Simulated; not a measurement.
# SeTh, PBE: a self-consistent calculation at fixed positions

Program: an electronic-structure code (development build), plane waves with its own PAW datasets. The cell matches entry 1536157 of the Crystallography Open Database, at 0.987 times its volume per atom.

## Input

Lengths are in Å, energies in eV and positions fractional. Keys for the starting density, mixing and convergence are left out.

```yaml
crystal:
  lattice:
    - [0.0, 2.918548, 2.918548]
    - [2.918548, 0.0, 2.918548]
    - [2.918548, 2.918548, 0.0]
  atoms:
    - { symbol: Se, position: [0.5, 0.5, 0.5] }
    - { symbol: Th, position: [0.0, 0.0, 0.0] }
kpoints:
  mp_grid: { grid: [5, 5, 5], shift: [0.0, 0.0, 0.0] }
magnetization:
  spin_polarized: false
scf:
  occupations: { method: cold, width: 0.0153 }
  lower_state_search: "off"
hamiltonian:
  pseudopotentials: { kind: paw }
  xc: pbe
basis:
  ecutwfc: 420
```

## Result

- Free energy: -18705.7165 eV per cell, -9352.8583 eV per atom (its zero depends on the PAW datasets)
- Energy extrapolated to zero smearing: -18705.7162 eV per cell
- Valence electrons: 28
- k-points at the start of the run: 10
- Spin: not polarised

Electrons near each atom are the smooth valence density's integral over a sphere (radii in Å: Se 1.40, Th 1.40). The spheres may overlap, only waves up to 11 Å⁻¹ are summed, and the values aren't ionic charges.

| Atom | Electrons |
|---|---|
| Se 1 | 15.39 |
| Th 2 | 8.68 |

Long-wave Fourier components of the smooth valence density, as its integral over the cell times exp(-iG·r), in electrons:

| h k l | d, Å | Re | Im |
|---|---|---|---|
| 0 0 1 | 3.370 | -6.94 | 0.00 |
| 0 1 0 | 3.370 | -6.94 | 0.00 |
| 1 0 0 | 3.370 | -6.94 | 0.00 |
| 1 1 1 | 3.370 | -6.94 | 0.00 |
| 0 1 1 | 2.918 | 14.3 | 0.00 |
| 1 0 1 | 2.918 | 14.3 | 0.00 |
| 1 1 0 | 2.918 | 14.3 | 0.00 |
| 1 2 1 | 2.064 | 9.27 | 0.00 |
| 2 1 1 | 2.064 | 9.27 | 0.00 |
| 0 1 -1 | 2.064 | 9.27 | 0.00 |
| 1 0 -1 | 2.064 | 9.27 | 0.00 |
| 1 1 2 | 2.064 | 9.27 | 0.00 |
| 1 -1 0 | 2.064 | 9.27 | 0.00 |
| 0 1 2 | 1.760 | -6.34 | 0.00 |

This state isn't known to be the ground state.
